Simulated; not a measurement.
# Re2Ti2, PBE: a self-consistent calculation at fixed positions

Program: an electronic-structure code (development build), plane waves with its own PAW datasets. The cell is strained, with displaced atoms. It was generated, and needn't be a real material.

## Input

Lengths are in Å, energies in eV and positions fractional. Keys for the starting density, mixing and convergence are left out.

```yaml
crystal:
  lattice:
    - [3.042968, -0.11415, -2.936127]
    - [0.005914, 3.010739, 0.120064]
    - [3.082342, 0.125978, 2.975501]
  atoms:
    - { symbol: Re, position: [0.986203, 0.018155, 0.989011], spin: 2, spin_axis: [0.52759, 0.84588, 0.07831] }
    - { symbol: Re, position: [0.499645, 0.02266, 0.49889], spin: 2, spin_axis: [0.37491, 0.64183, -0.66896] }
    - { symbol: Ti, position: [0.997249, 0.488976, 0.502731], spin: 1, spin_axis: [-0.21485, 0.89147, -0.3989] }
    - { symbol: Ti, position: [0.505254, 0.479938, 0.003254], spin: 1, spin_axis: [-0.76761, 0.29455, -0.56922] }
kpoints:
  mp_grid: { grid: [4, 6, 4], shift: [0.0, 0.0, 0.5] }
magnetization:
  noncollinear: true
  spin_orbit: false
scf:
  occupations: { method: fermi_dirac }
hamiltonian:
  pseudopotentials: { kind: paw }
  xc: pbe
basis:
  ecutwfc: 420
```

## Result

- Free energy: -26736.1536 eV per cell, -6684.0384 eV per atom (its zero depends on the PAW datasets)
- Energy extrapolated to zero smearing: -26736.1114 eV per cell
- Valence electrons: 54
- k-points at the start of the run: 96
- Spin: spinor wavefunctions, with every site's spin moment under 0.01 μB

Electrons near each atom are the smooth valence density's integral over a sphere (radii in Å: Re 1.40, Ti 1.40). The spheres may overlap, only waves up to 11 Å⁻¹ are summed, and the values aren't ionic charges.

| Atom | Electrons |
|---|---|
| Re 1 | 14.08 |
| Re 2 | 14.07 |
| Ti 3 | 11.78 |
| Ti 4 | 11.78 |

Long-wave Fourier components of the smooth valence density, as its integral over the cell times exp(-iG·r), in electrons:

| h k l | d, Å | Re | Im |
|---|---|---|---|
| 0 0 1 | 4.276 | -0.03 | 0.66 |
| 1 0 0 | 4.221 | -0.04 | 1.40 |
| 1 0 1 | 3.062 | 1.84 | 1.81 |
| 0 1 0 | 3.003 | 1.74 | -3.59 |
| 1 0 -1 | 2.949 | 1.72 | -0.06 |
| 0 1 1 | 2.531 | 0.08 | 0.27 |
| 1 -1 0 | 2.514 | -0.14 | -0.30 |
| 0 1 -1 | 2.391 | 0.00 | -0.56 |
| 1 1 0 | 2.385 | 0.06 | 0.73 |
| 1 -1 -1 | 2.194 | 21.4 | 0.51 |
| 1 1 1 | 2.148 | 20.7 | 0.28 |
| 1 -1 1 | 2.141 | 20.4 | 0.85 |
| 0 0 2 | 2.138 | 20.6 | 0.39 |
| 2 0 0 | 2.111 | 20.2 | 0.72 |

This state isn't known to be the ground state.
